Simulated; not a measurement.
# Ca4Ni4Ge4H4, PBE: a self-consistent calculation at fixed positions

Program: an electronic-structure code (development build), plane waves with its own PAW datasets. The cell is a slab in vacuum. It was generated, and needn't be a real material.

## Input

Lengths are in Å, energies in eV and positions fractional. Keys for the starting density, mixing and convergence are left out.

```yaml
crystal:
  lattice:
    - [4.022101, 0.0, 0.0]
    - [-0.001507, -3.987873, 0.0]
    - [0.0, 0.0, 22.651399]
  atoms:
    - { symbol: Ca, position: [0.242963, 0.137114, 0.288908] }
    - { symbol: Ca, position: [0.246297, 0.009956, 0.601745] }
    - { symbol: Ca, position: [0.725717, 0.660335, 0.185775] }
    - { symbol: Ca, position: [0.753675, 0.500497, 0.497458] }
    - { symbol: Ni, position: [0.237773, 0.655529, 0.078468] }
    - { symbol: Ni, position: [0.243472, 0.672823, 0.397001] }
    - { symbol: Ni, position: [0.729634, 0.1801, 0.082421] }
    - { symbol: Ni, position: [0.72948, 0.05604, 0.398422] }
    - { symbol: Ge, position: [0.233043, 0.214902, 0.133864] }
    - { symbol: Ge, position: [0.283717, 0.051456, 0.444882] }
    - { symbol: Ge, position: [0.762313, 0.733258, 0.0266] }
    - { symbol: Ge, position: [0.713776, 0.617295, 0.348316] }
    - { symbol: H, position: [0.276752, 0.684635, 0.235063] }
    - { symbol: H, position: [0.287522, 0.541271, 0.556578] }
    - { symbol: H, position: [0.778245, 0.243435, 0.24057] }
    - { symbol: H, position: [0.791687, 0.027971, 0.54337] }
kpoints:
  mp_grid: { grid: [5, 5, 1], shift: [0.0, 0.0, 0.0] }
magnetization:
  spin_polarized: false
scf:
  occupations: { method: fermi_dirac }
  lower_state_search: "off"
hamiltonian:
  pseudopotentials: { kind: paw }
  xc: pbe
basis:
  ecutwfc: 420
```

## Result

- Free energy: -47872.1673 eV per cell, -2992.0105 eV per atom (its zero depends on the PAW datasets)
- Energy extrapolated to zero smearing: -47872.0387 eV per cell
- Valence electrons: 172
- k-points at the start of the run: 13
- Spin: not polarised

Electrons near each atom are the smooth valence density's integral over a sphere (radii in Å: Ca 1.40, Ni 1.38, Ge 1.40, H 0.66). The spheres may overlap, only waves up to 11 Å⁻¹ are summed, and the values aren't ionic charges.

| Atom | Electrons |
|---|---|
| Ca 1 | 8.54 |
| Ca 2 | 8.39 |
| Ca 3 | 8.58 |
| Ca 4 | 8.56 |
| Ni 5 | 17.87 |
| Ni 6 | 18.54 |
| Ni 7 | 17.85 |
| Ni 8 | 18.36 |
| Ge 9 | 13.31 |
| Ge 10 | 14.12 |
| Ge 11 | 13.04 |
| Ge 12 | 13.45 |
| H 13 | 0.66 |
| H 14 | 0.66 |
| H 15 | 0.66 |
| H 16 | 0.66 |

Long-wave Fourier components of the smooth valence density, as the integral over the cell of the density times exp(-iG·r), in electrons:

| h k l | d, Å | Re | Im |
|---|---|---|---|
| 0 0 1 | 22.651 | -13.5 | -81.8 |
| 0 0 2 | 11.326 | 42.8 | -4.97 |
| 0 0 3 | 7.551 | 10.6 | -74.0 |
| 0 0 4 | 5.663 | -43.9 | -16.1 |
| 0 0 5 | 4.530 | 9.49 | -14.2 |
| 1 0 0 | 4.022 | -5.38 | -0.26 |
| 0 1 0 | 3.988 | 9.13 | 11.3 |
| 1 0 1 | 3.960 | 7.53 | 13.8 |
| 1 0 -1 | 3.960 | 2.32 | 6.26 |
| 0 1 1 | 3.928 | -10.3 | 0.46 |
| 0 1 -1 | 3.928 | -16.7 | -2.47 |
| 1 0 2 | 3.790 | -9.01 | 0.28 |
| 1 0 -2 | 3.790 | 8.30 | 10.4 |
| 0 0 6 | 3.775 | -35.3 | -13.3 |

This state isn't known to be the ground state. Spin polarisation was switched off, and a magnetic state may lie much lower.
